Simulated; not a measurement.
# Ru3In, r2SCAN with spin-orbit coupling: a self-consistent calculation at fixed positions

Program: an electronic-structure code (development build), plane waves with its own PAW datasets. The cell is a known structure type with other elements put in, then strained and with its atoms displaced. It was generated, and needn't be a real material.

## Input

Lengths are in Å, energies in eV and positions fractional. Keys for the starting density, mixing and convergence are left out.

```yaml
crystal:
  lattice:
    - [3.917939, -0.013982, -0.092512]
    - [-0.013982, 4.136759, -0.013548]
    - [-0.092512, -0.013548, 4.096458]
  atoms:
    - { symbol: Ru, position: [0.010239, 0.494243, 0.530481], spin: 2, spin_axis: [0.99264, 0.01278, -0.12041] }
    - { symbol: Ru, position: [0.598076, 0.932177, 0.513135], spin: 2, spin_axis: [0.99264, 0.01278, -0.12041] }
    - { symbol: Ru, position: [0.448016, 0.530366, 0.998504], spin: 2, spin_axis: [0.99264, 0.01278, -0.12041] }
    - { symbol: In, position: [0.015735, 0.966259, 0.009517] }
kpoints:
  mp_grid: { grid: [5, 4, 5], shift: [0.0, 0.0, 0.0] }
magnetization:
  noncollinear: true
  spin_orbit: true
scf:
  occupations: { method: fermi_dirac }
hamiltonian:
  pseudopotentials: { kind: paw_fr }
  xc: r2scan
basis:
  ecutwfc: 500
```

## Result

- Free energy: -23252.5154 eV per cell, -5813.1288 eV per atom (its zero depends on the PAW datasets)
- Energy extrapolated to zero smearing: -23252.4375 eV per cell
- Valence electrons: 61
- k-points at the start of the run: 100
- Spin: spinor wavefunctions
- Total spin moment of the cell: about (1.9, 0.0, -0.2) μB

Electrons near each atom are the smooth valence density's integral over a sphere (radii in Å: Ru 1.40, In 1.40). The spheres may overlap, only waves up to 11 Å⁻¹ are summed, and the values aren't ionic charges. The spin moments are the program's own, under a smooth weight round each atom that overlaps its neighbours', so an atom can show some of a neighbour's spin and they needn't add up to the total.

| Atom | Electrons | Spin moment (x, y, z), μB |
|---|---|---|
| Ru 1 | 15.15 | 0.64, 0.01, -0.08 |
| Ru 2 | 15.21 | 0.44, 0.01, -0.05 |
| Ru 3 | 15.18 | 0.56, 0.01, -0.07 |
| In 4 | 11.85 | 0.00, 0.00, 0.00 |

Long-wave Fourier components of the smooth valence density, as its integral over the cell times exp(-iG·r), in electrons:

| h k l | d, Å | Re | Im |
|---|---|---|---|
| 0 1 0 | 4.137 | -3.67 | 8.91 |
| 0 0 1 | 4.093 | -2.32 | 2.85 |
| 1 0 0 | 3.915 | 0.15 | 1.36 |
| 0 1 -1 | 2.920 | -1.14 | 1.40 |
| 0 1 1 | 2.900 | -1.50 | -1.81 |
| 1 0 -1 | 2.897 | -2.75 | -9.23 |
| 1 -1 0 | 2.854 | 1.09 | 11.3 |
| 1 1 0 | 2.833 | -1.86 | 4.09 |
| 1 0 1 | 2.766 | -3.32 | -7.62 |
| 1 -1 -1 | 2.373 | 23.8 | -3.26 |
| 1 1 -1 | 2.372 | 27.9 | 2.34 |
| 1 -1 1 | 2.310 | 21.4 | -6.98 |
| 1 1 1 | 2.289 | 26.3 | -2.14 |
| 0 2 0 | 2.068 | 20.2 | 4.84 |

This state isn't known to be the ground state.
